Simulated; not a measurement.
# Se, PBE: a self-consistent calculation at fixed positions

Program: an electronic-structure code (development build), plane waves with its own PAW datasets. The system is an isolated atom, molecule or cluster in a periodic box.

## Input

Lengths are in Å, energies in eV and positions fractional. Keys for the starting density, mixing and convergence are left out.

```yaml
crystal:
  lattice:
    - [8.660132, 0.0, 0.0]
    - [0.0, 6.746658, 0.0]
    - [0.0, 0.0, 9.151102]
  atoms:
    - { symbol: Se, position: [0.798811, 0.661365, 0.050641] }
kpoints:
  mp_grid: { grid: [1, 1, 1], shift: [0.0, 0.0, 0.0] }
magnetization:
  spin_polarized: false
scf:
  occupations: { method: fermi_dirac }
  lower_state_search: "off"
hamiltonian:
  pseudopotentials: { kind: paw }
  xc: pbe
basis:
  ecutwfc: 420
```

## Result

- Free energy: -5465.9459 eV per cell, -5465.9459 eV per atom (its zero depends on the PAW datasets)
- Energy extrapolated to zero smearing: -5465.7549 eV per cell
- Valence electrons: 16
- k-points at the start of the run: 1
- Spin: not polarised

Electrons near each atom are the smooth valence density's integral over a sphere (radii in Å: Se 1.40). The spheres may overlap, only waves up to 11 Å⁻¹ are summed, and the values aren't ionic charges.

| Atom | Electrons |
|---|---|
| Se 1 | 14.45 |

Long-wave Fourier components of the smooth valence density, as its integral over the cell times exp(-iG·r), in electrons:

| h k l | d, Å | Re | Im |
|---|---|---|---|
| 0 0 1 | 9.151 | 14.4 | -4.75 |
| 1 0 0 | 8.660 | 4.56 | 14.4 |
| 0 1 0 | 6.747 | -7.70 | 12.4 |
| 1 0 1 | 6.290 | 8.41 | 11.7 |
| 1 0 -1 | 6.290 | -0.17 | 14.4 |
| 0 1 1 | 5.430 | -3.29 | 13.5 |
| 0 1 -1 | 5.430 | -10.7 | 8.91 |
| 1 1 0 | 5.322 | -13.4 | -3.43 |
| 1 -1 0 | 5.322 | 8.99 | -10.5 |
| 1 1 1 | 4.601 | -13.2 | 0.90 |
| 1 1 -1 | 4.601 | -11.1 | -7.12 |
| 1 -1 1 | 4.601 | 5.02 | -12.2 |
| 1 -1 -1 | 4.601 | 11.3 | -6.86 |
| 0 0 2 | 4.576 | 10.6 | -7.84 |

This state isn't known to be the ground state.
